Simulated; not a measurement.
# O7Ta2In2, a composed functional: a self-consistent calculation at fixed positions

Program: an electronic-structure code (development build), plane waves with its own PAW datasets. The cell is a crystal's, with a point defect. It was generated, and needn't be a real material.

## Input

Lengths are in Å, energies in eV and positions fractional. Keys for the starting density, mixing and convergence are left out.

```yaml
crystal:
  lattice:
    - [4.847036, 0.003059, -0.041926]
    - [0.003657, 5.899543, -0.021888]
    - [-0.173455, -0.019621, 5.31637]
  atoms:
    - { symbol: O, position: [0.244432, 0.11982, 0.587491] }
    - { symbol: O, position: [0.770082, 0.89234, 0.42294] }
    - { symbol: O, position: [0.253113, 0.877498, 0.118048] }
    - { symbol: O, position: [0.294198, 0.404821, 0.093078] }
    - { symbol: O, position: [0.724226, 0.397801, 0.432902] }
    - { symbol: O, position: [0.73851, 0.605139, 0.944911] }
    - { symbol: O, position: [0.282597, 0.599752, 0.560657] }
    - { symbol: Ta, position: [0.490131, 0.662496, 0.249803] }
    - { symbol: Ta, position: [0.502953, 0.322576, 0.748602] }
    - { symbol: In, position: [0.99484, 0.177518, 0.242406] }
    - { symbol: In, position: [0.985625, 0.81131, 0.738906] }
kpoints:
  mp_grid: { grid: [4, 3, 4], shift: [0.5, 0.5, 0.0] }
magnetization:
  spin_polarized: false
scf:
  occupations: { method: fermi_dirac, width: 0.0143 }
  lower_state_search: "off"
hamiltonian:
  pseudopotentials: { kind: paw }
  xc:
    exchange: { pbe: { weight: 1.0, kappa: 0.856, mu: 0.1163 } }
    correlation: lyp
basis:
  ecutwfc: 420
```

## Result

- Free energy: -34475.0387 eV per cell, -3134.0944 eV per atom (its zero depends on the PAW datasets)
- Energy extrapolated to zero smearing: -34475.0387 eV per cell
- Valence electrons: 94
- k-points at the start of the run: 24
- Spin: not polarised

Electrons near each atom are the smooth valence density's integral over a sphere (radii in Å: O 0.95, Ta 1.40, In 1.40). The spheres may overlap, only waves up to 11 Å⁻¹ are summed, and the values aren't ionic charges.

| Atom | Electrons |
|---|---|
| O 1 | 5.69 |
| O 2 | 5.70 |
| O 3 | 5.74 |
| O 4 | 5.74 |
| O 5 | 5.71 |
| O 6 | 5.70 |
| O 7 | 5.72 |
| Ta 8 | 11.83 |
| Ta 9 | 11.16 |
| In 10 | 11.52 |
| In 11 | 11.61 |

Long-wave Fourier components of the smooth valence density, as its integral over the cell times exp(-iG·r), in electrons:

| h k l | d, Å | Re | Im |
|---|---|---|---|
| 0 1 0 | 5.899 | -6.67 | 3.63 |
| 0 0 1 | 5.315 | -6.13 | -4.89 |
| 1 0 0 | 4.843 | -1.74 | -4.22 |
| 0 1 -1 | 3.963 | -2.32 | 3.56 |
| 0 1 1 | 3.934 | -5.14 | 1.16 |
| 1 1 0 | 3.745 | 15.4 | -1.48 |
| 1 -1 0 | 3.741 | 21.0 | -3.79 |
| 1 0 -1 | 3.655 | -0.50 | -3.46 |
| 1 0 1 | 3.508 | -0.66 | -2.54 |
| 1 1 -1 | 3.115 | 20.3 | 1.03 |
| 1 -1 -1 | 3.099 | -24.9 | -4.14 |
| 1 -1 1 | 3.021 | 26.7 | -0.62 |
| 1 1 1 | 3.010 | -24.6 | -8.60 |
| 0 2 0 | 2.950 | -9.78 | 2.85 |

This state isn't known to be the ground state.
